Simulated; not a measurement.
# Ni2C2O6, a composed functional: a self-consistent calculation at fixed positions

Program: an electronic-structure code (development build), plane waves with its own PAW datasets. The cell matches entry 9000102 of the Crystallography Open Database, at 1.000 times its volume per atom.

## Input

Lengths are in Å, energies in eV and positions fractional. Keys for the starting density, mixing and convergence are left out.

```yaml
crystal:
  lattice:
    - [2.29893186, 1.327285, 4.90805827]
    - [-2.29893186, 1.327285, 4.90805827]
    - [0.0, -2.65458, 4.90805827]
  atoms:
    - { symbol: Ni, position: [0.0, 0.0, 0.0] }
    - { symbol: Ni, position: [0.5, 0.5, 0.5] }
    - { symbol: C, position: [0.25, 0.25, 0.25] }
    - { symbol: C, position: [0.75, 0.75, 0.75] }
    - { symbol: O, position: [0.5297, 0.9703, 0.25] }
    - { symbol: O, position: [0.25, 0.5297, 0.9703] }
    - { symbol: O, position: [0.9703, 0.25, 0.5297] }
    - { symbol: O, position: [0.4703, 0.0297, 0.75] }
    - { symbol: O, position: [0.75, 0.4703, 0.0297] }
    - { symbol: O, position: [0.0297, 0.75, 0.4703] }
kpoints:
  mp_grid: { grid: [5, 5, 5], shift: [0.0, 0.0, 0.0] }
magnetization:
  spin_polarized: false
scf:
  occupations: { method: fermi_dirac }
  lower_state_search: "off"
hamiltonian:
  pseudopotentials: { kind: paw }
  xc: { exchange: { rpbe: 0.77, pbe: 0.23 }, correlation: lyp }
basis:
  ecutwfc: 420
```

## Result

- Free energy: -15604.1431 eV per cell, -1560.4143 eV per atom (its zero depends on the PAW datasets)
- Energy extrapolated to zero smearing: -15603.9965 eV per cell
- Valence electrons: 80
- k-points at the start of the run: 19
- Spin: not polarised

Electrons near each atom are the smooth valence density's integral over a sphere (radii in Å: Ni 1.38, C 1.06, O 0.95). The spheres may overlap, only waves up to 11 Å⁻¹ are summed, and the values aren't ionic charges.

| Atom | Electrons |
|---|---|
| Ni 1 | 17.59 |
| Ni 2 | 17.59 |
| C 3 | 5.95 |
| C 4 | 5.95 |
| O 5 | 5.98 |
| O 6 | 5.98 |
| O 7 | 5.98 |
| O 8 | 5.98 |
| O 9 | 5.98 |
| O 10 | 5.98 |

Long-wave Fourier components of the smooth valence density, as its integral over the cell times exp(-iG·r), in electrons:

| h k l | d, Å | Re | Im |
|---|---|---|---|
| 1 1 0 | 3.502 | 18.1 | 0.00 |
| 0 1 1 | 3.502 | 18.1 | 0.00 |
| 1 0 1 | 3.502 | 18.1 | 0.00 |
| 1 1 2 | 2.703 | 34.4 | 0.00 |
| 1 2 1 | 2.703 | 34.4 | 0.00 |
| 2 1 1 | 2.703 | 34.4 | 0.00 |
| 2 2 2 | 2.454 | -1.78 | 0.00 |
| 0 1 -1 | 2.299 | 16.8 | 0.00 |
| 1 0 -1 | 2.299 | 16.8 | 0.00 |
| 1 -1 0 | 2.299 | 16.8 | 0.00 |
| 1 2 0 | 2.082 | -14.9 | 0.00 |
| 2 1 0 | 2.082 | 14.9 | 0.00 |
| 0 1 2 | 2.082 | -14.9 | 0.00 |
| 0 2 1 | 2.082 | 14.9 | 0.00 |

This state isn't known to be the ground state.
